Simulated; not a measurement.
# Ag2Hg2As2S6, PBE: a self-consistent calculation at fixed positions

Program: an electronic-structure code (development build), plane waves with its own PAW datasets. The cell is strained, with displaced atoms. It was generated, and needn't be a real material.

## Input

Lengths are in Å, energies in eV and positions fractional. Keys for the starting density, mixing and convergence are left out.

```yaml
crystal:
  lattice:
    - [-7.683671, -0.007919, 0.033823]
    - [-1.422234, -5.622824, 2.991666]
    - [-1.410675, 5.628911, 3.008518]
  atoms:
    - { symbol: Ag, position: [0.718333, 0.984734, 0.007454] }
    - { symbol: Ag, position: [0.240949, 0.978325, 0.961789] }
    - { symbol: Hg, position: [0.180964, 0.697351, 0.342577] }
    - { symbol: Hg, position: [0.706681, 0.33205, 0.673361] }
    - { symbol: As, position: [0.714052, 0.694925, 0.398244] }
    - { symbol: As, position: [0.22989, 0.374556, 0.625141] }
    - { symbol: S, position: [0.551664, 0.448001, 0.465418] }
    - { symbol: S, position: [0.098728, 0.404913, 0.395835] }
    - { symbol: S, position: [0.005149, 0.169104, 0.724923] }
    - { symbol: S, position: [0.523729, 0.77633, 0.199468] }
    - { symbol: S, position: [0.604886, 0.989662, 0.698482] }
    - { symbol: S, position: [0.069251, 0.760182, 0.027631] }
kpoints:
  mp_grid: { grid: [3, 4, 4], shift: [0.5, 0.0, 0.0] }
magnetization:
  spin_polarized: false
scf:
  occupations: { method: cold, width: 0.0206 }
hamiltonian:
  pseudopotentials: { kind: paw }
  xc: pbe
basis:
  ecutwfc: 420
```

## Result

- Free energy: -57929.7425 eV per cell, -4827.4785 eV per atom (its zero depends on the PAW datasets)
- Energy extrapolated to zero smearing: -57929.7425 eV per cell
- Valence electrons: 144
- k-points at the start of the run: 26
- Spin: not polarised

Electrons near each atom are the smooth valence density's integral over a sphere (radii in Å: Ag 1.40, Hg 1.40, As 1.40, S 1.32). The spheres may overlap, only waves up to 11 Å⁻¹ are summed, and the values aren't ionic charges.

| Atom | Electrons |
|---|---|
| Ag 1 | 17.98 |
| Ag 2 | 18.06 |
| Hg 3 | 18.66 |
| Hg 4 | 18.72 |
| As 5 | 14.87 |
| As 6 | 14.21 |
| S 7 | 5.44 |
| S 8 | 5.68 |
| S 9 | 5.25 |
| S 10 | 5.28 |
| S 11 | 6.20 |
| S 12 | 5.42 |

Long-wave Fourier components of the smooth valence density, as the integral over the cell of the density times exp(-iG·r), in electrons:

| h k l | d, Å | Re | Im |
|---|---|---|---|
| 1 0 0 | 6.934 | -1.08 | 0.73 |
| 0 1 -1 | 5.626 | 8.44 | 3.01 |
| 0 0 1 | 5.292 | -8.38 | 5.28 |
| 1 0 1 | 5.283 | -8.07 | -5.16 |
| 1 1 0 | 5.282 | 5.06 | 6.24 |
| 0 1 0 | 5.279 | 5.15 | 9.47 |
| 1 1 -1 | 4.375 | -4.46 | -7.48 |
| 1 -1 1 | 4.362 | -2.50 | -2.70 |
| 1 0 -1 | 3.599 | 8.03 | 1.75 |
| 2 1 0 | 3.594 | 1.06 | 2.36 |
| 1 -1 0 | 3.592 | -9.50 | 2.23 |
| 2 0 1 | 3.591 | -5.34 | 2.83 |
| 2 0 0 | 3.467 | -54.8 | -43.8 |
| 1 1 1 | 3.318 | 6.71 | 2.47 |

This state isn't known to be the ground state.
